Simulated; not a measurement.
# Rb2O6N2, r2SCAN: a self-consistent calculation at fixed positions

Program: an electronic-structure code (development build), plane waves with its own PAW datasets. The cell matches entry 2106532 of the Crystallography Open Database, at 1.018 times its volume per atom.

## Input

Lengths are in Å, energies in eV and positions fractional. Keys for the starting density, mixing and convergence are left out.

```yaml
crystal:
  lattice:
    - [5.701464, 0.0, 0.0]
    - [0.0, 5.212508, 0.0]
    - [0.0, 0.0, 4.827179]
  atoms:
    - { symbol: Rb, position: [0.0, 0.5, 0.6] }
    - { symbol: Rb, position: [0.5, 0.0, 0.4] }
    - { symbol: O, position: [0.0, 0.0, 0.26] }
    - { symbol: O, position: [0.5, 0.5, 0.74] }
    - { symbol: O, position: [0.19, 0.0, 0.87] }
    - { symbol: O, position: [0.81, 0.0, 0.87] }
    - { symbol: O, position: [0.69, 0.5, 0.13] }
    - { symbol: O, position: [0.31, 0.5, 0.13] }
    - { symbol: "N", position: [0.0, 0.0, 0.0] }
    - { symbol: "N", position: [0.5, 0.5, 0.0] }
kpoints:
  mp_grid: { grid: [3, 4, 4], shift: [0.5, 0.5, 0.5] }
magnetization:
  spin_polarized: false
scf:
  occupations: { method: fermi_dirac }
  lower_state_search: "off"
hamiltonian:
  pseudopotentials: { kind: paw }
  xc: r2scan
basis:
  ecutwfc: 500
```

## Result

- Free energy: -10732.0186 eV per cell, -1073.2019 eV per atom (its zero depends on the PAW datasets)
- Energy extrapolated to zero smearing: -10732.0186 eV per cell
- Valence electrons: 64
- k-points at the start of the run: 8
- Spin: not polarised

Electrons near each atom are the smooth valence density's integral over a sphere (radii in Å: Rb 1.40, O 0.95, N 1.02). The spheres may overlap, only waves up to 11 Å⁻¹ are summed, and the values aren't ionic charges.

| Atom | Electrons |
|---|---|
| Rb 1 | 7.47 |
| Rb 2 | 7.47 |
| O 3 | 6.00 |
| O 4 | 6.00 |
| O 5 | 6.00 |
| O 6 | 6.00 |
| O 7 | 6.00 |
| O 8 | 6.00 |
| N 9 | 6.74 |
| N 10 | 6.74 |

Long-wave Fourier components of the smooth valence density, as the integral over the cell of the density times exp(-iG·r), in electrons:

| h k l | d, Å | Re | Im |
|---|---|---|---|
| 0 0 1 | 4.827 | 11.5 | 0.00 |
| 1 1 0 | 3.847 | 13.6 | 0.00 |
| 1 -1 0 | 3.847 | 13.6 | 0.00 |
| 1 0 1 | 3.684 | 0.00 | 1.59 |
| 1 0 -1 | 3.684 | 0.00 | -1.59 |
| 0 1 1 | 3.542 | 0.00 | -1.49 |
| 0 1 -1 | 3.542 | 0.00 | 1.49 |
| 1 1 1 | 3.009 | 16.3 | 0.00 |
| 1 1 -1 | 3.009 | 16.3 | 0.00 |
| 1 -1 1 | 3.009 | 16.3 | 0.00 |
| 1 -1 -1 | 3.009 | 16.3 | 0.00 |
| 2 0 0 | 2.851 | 9.04 | 0.00 |
| 0 2 0 | 2.606 | 36.0 | 0.00 |
| 2 0 1 | 2.455 | -8.40 | 0.00 |

This state isn't known to be the ground state.
